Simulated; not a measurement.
# RuSr2H6, PBE: a self-consistent calculation at fixed positions

Program: an electronic-structure code (development build), plane waves with its own PAW datasets. The cell is strained, with displaced atoms. It was generated, and needn't be a real material.

## Input

Lengths are in Å, energies in eV and positions fractional. Keys for the starting density, mixing and convergence are left out.

```yaml
crystal:
  lattice:
    - [-0.000686, 3.840298, 3.838638]
    - [3.839282, -0.001967, 3.839919]
    - [3.8359, 3.838197, 0.001415]
  atoms:
    - { symbol: Ru, position: [0.01896, 0.000372, 0.000915] }
    - { symbol: Sr, position: [0.24223, 0.233029, 0.276735] }
    - { symbol: Sr, position: [0.757436, 0.724477, 0.750325] }
    - { symbol: H, position: [0.756661, 0.216261, 0.233252] }
    - { symbol: H, position: [0.195703, 0.774468, 0.222344] }
    - { symbol: H, position: [0.211074, 0.782173, 0.782371] }
    - { symbol: H, position: [0.764032, 0.257042, 0.768782] }
    - { symbol: H, position: [0.206277, 0.234433, 0.790741] }
    - { symbol: H, position: [0.783075, 0.779361, 0.234608] }
kpoints:
  mp_grid: { grid: [4, 4, 4], shift: [0.0, 0.0, 0.5] }
magnetization:
  spin_polarized: false
scf:
  occupations: { method: fermi_dirac }
  lower_state_search: "off"
hamiltonian:
  pseudopotentials: { kind: paw }
  xc: pbe
basis:
  ecutwfc: 420
```

## Result

- Free energy: -13067.1126 eV per cell, -1451.9014 eV per atom (its zero depends on the PAW datasets)
- Energy extrapolated to zero smearing: -13067.1126 eV per cell
- Valence electrons: 42
- k-points at the start of the run: 32
- Spin: not polarised

Electrons near each atom are the smooth valence density's integral over a sphere (radii in Å: Ru 1.40, Sr 1.40, H 0.66). The spheres may overlap, only waves up to 11 Å⁻¹ are summed, and the values aren't ionic charges.

| Atom | Electrons |
|---|---|
| Ru 1 | 15.75 |
| Sr 2 | 8.02 |
| Sr 3 | 8.03 |
| H 4 | 0.68 |
| H 5 | 0.77 |
| H 6 | 0.70 |
| H 7 | 0.65 |
| H 8 | 0.73 |
| H 9 | 0.67 |

Long-wave Fourier components of the smooth valence density, as its integral over the cell times exp(-iG·r), in electrons:

| h k l | d, Å | Re | Im |
|---|---|---|---|
| 0 1 0 | 4.435 | 13.0 | -0.13 |
| 1 0 0 | 4.433 | 14.2 | -1.42 |
| 1 1 1 | 4.432 | 14.6 | -1.56 |
| 0 0 1 | 4.430 | 12.4 | 0.02 |
| 1 0 1 | 3.840 | 1.55 | -0.77 |
| 1 1 0 | 3.839 | 1.59 | -2.84 |
| 0 1 1 | 3.838 | 1.66 | -0.90 |
| 1 -1 0 | 2.716 | 15.5 | -2.44 |
| 1 2 1 | 2.715 | 15.5 | 0.38 |
| 2 1 1 | 2.715 | 15.5 | -1.68 |
| 0 1 -1 | 2.715 | 15.4 | 2.01 |
| 1 1 2 | 2.713 | 15.5 | -1.78 |
| 1 0 -1 | 2.713 | 15.5 | -0.50 |
| 1 -1 1 | 2.316 | 6.79 | -0.98 |

This state isn't known to be the ground state.
